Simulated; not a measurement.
# Nb6Ir18, r2SCAN: a self-consistent calculation at fixed positions

Program: an electronic-structure code (development build), plane waves with its own PAW datasets. The cell is disordered. It was generated, and needn't be a real material.

## Input

Lengths are in Å, energies in eV and positions fractional. Keys for the starting density, mixing and convergence are left out.

```yaml
crystal:
  lattice:
    - [6.306794, -0.989477, 0.415931]
    - [-1.07252, 7.969956, 0.086298]
    - [-0.499075, -0.459358, 7.313912]
  atoms:
    - { symbol: Nb, position: [0.757461, 0.922501, 0.06325] }
    - { symbol: Nb, position: [0.274676, 0.556189, 0.339615] }
    - { symbol: Ir, position: [0.316927, 0.226269, 0.237298] }
    - { symbol: Ir, position: [0.872215, 0.676111, 0.900964] }
    - { symbol: Ir, position: [0.647583, 0.48352, 0.115523] }
    - { symbol: Ir, position: [0.853593, 0.484261, 0.441605] }
    - { symbol: Nb, position: [0.598789, 0.967613, 0.432534] }
    - { symbol: Nb, position: [0.912274, 0.015844, 0.734409] }
    - { symbol: Nb, position: [0.056861, 0.930567, 0.303764] }
    - { symbol: Nb, position: [0.801386, 0.370295, 0.764485] }
    - { symbol: Ir, position: [0.480025, 0.510137, 0.621207] }
    - { symbol: Ir, position: [0.413439, 0.184565, 0.808573] }
    - { symbol: Ir, position: [0.537654, 0.248232, 0.502846] }
    - { symbol: Ir, position: [0.181934, 0.92626, 0.92735] }
    - { symbol: Ir, position: [0.006308, 0.281878, 0.110805] }
    - { symbol: Ir, position: [0.192099, 0.380265, 0.831568] }
    - { symbol: Ir, position: [0.36328, 0.827503, 0.159455] }
    - { symbol: Ir, position: [0.69313, 0.701357, 0.349001] }
    - { symbol: Ir, position: [0.62166, 0.184469, 0.078644] }
    - { symbol: Ir, position: [0.483486, 0.648583, 0.92862] }
    - { symbol: Ir, position: [0.517142, 0.910486, 0.778808] }
    - { symbol: Ir, position: [0.155792, 0.229946, 0.533353] }
    - { symbol: Ir, position: [0.238693, 0.945044, 0.599006] }
    - { symbol: Ir, position: [0.209765, 0.657063, 0.702644] }
kpoints:
  mp_grid: { grid: [3, 3, 3], shift: [0.5, 0.5, 0.0] }
magnetization:
  spin_polarized: false
scf:
  occupations: { method: fermi_dirac, width: 0.0369 }
  lower_state_search: "off"
hamiltonian:
  pseudopotentials: { kind: paw }
  xc: r2scan
basis:
  ecutwfc: 500
```

## Result

- Free energy: -242439.3933 eV per cell, -10101.6414 eV per atom (its zero depends on the PAW datasets)
- Energy extrapolated to zero smearing: -242439.3462 eV per cell
- Valence electrons: 384
- k-points at the start of the run: 14
- Spin: not polarised

Electrons near each atom are the smooth valence density's integral over a sphere (radii in Å: Nb 1.40, Ir 1.40). The spheres may overlap, only waves up to 11 Å⁻¹ are summed, and the values aren't ionic charges.

| Atom | Electrons |
|---|---|
| Nb 1 | 12.11 |
| Nb 2 | 11.51 |
| Ir 3 | 16.79 |
| Ir 4 | 16.57 |
| Ir 5 | 16.64 |
| Ir 6 | 16.33 |
| Nb 7 | 11.84 |
| Nb 8 | 11.86 |
| Nb 9 | 11.78 |
| Nb 10 | 11.78 |
| Ir 11 | 16.78 |
| Ir 12 | 17.05 |
| Ir 13 | 17.07 |
| Ir 14 | 16.99 |
| Ir 15 | 16.35 |
| Ir 16 | 16.89 |
| Ir 17 | 16.71 |
| Ir 18 | 16.67 |
| Ir 19 | 16.79 |
| Ir 20 | 17.02 |
| Ir 21 | 17.14 |
| Ir 22 | 16.70 |
| Ir 23 | 17.12 |
| Ir 24 | 16.76 |

Long-wave Fourier components of the smooth valence density, as the integral over the cell of the density times exp(-iG·r), in electrons:

| h k l | d, Å | Re | Im |
|---|---|---|---|
| 0 1 0 | 7.704 | 0.30 | -7.25 |
| 0 0 1 | 7.339 | 10.6 | 22.6 |
| 1 0 0 | 6.134 | -40.1 | -22.8 |
| 1 -1 0 | 5.643 | 10.5 | -18.0 |
| 0 1 -1 | 5.428 | 13.0 | 11.3 |
| 0 1 1 | 5.206 | 4.62 | 13.8 |
| 1 0 -1 | 4.718 | -24.6 | 13.0 |
| 1 0 1 | 4.695 | 25.7 | 13.8 |
| 1 -1 1 | 4.531 | -6.82 | -2.07 |
| 1 -1 -1 | 4.418 | -4.53 | 21.1 |
| 1 1 0 | 4.247 | -8.10 | -24.3 |
| 0 2 0 | 3.852 | -4.48 | 12.9 |
| 1 -2 0 | 3.781 | 0.59 | -3.49 |
| 1 1 -1 | 3.719 | 16.3 | -10.2 |

This state isn't known to be the ground state.
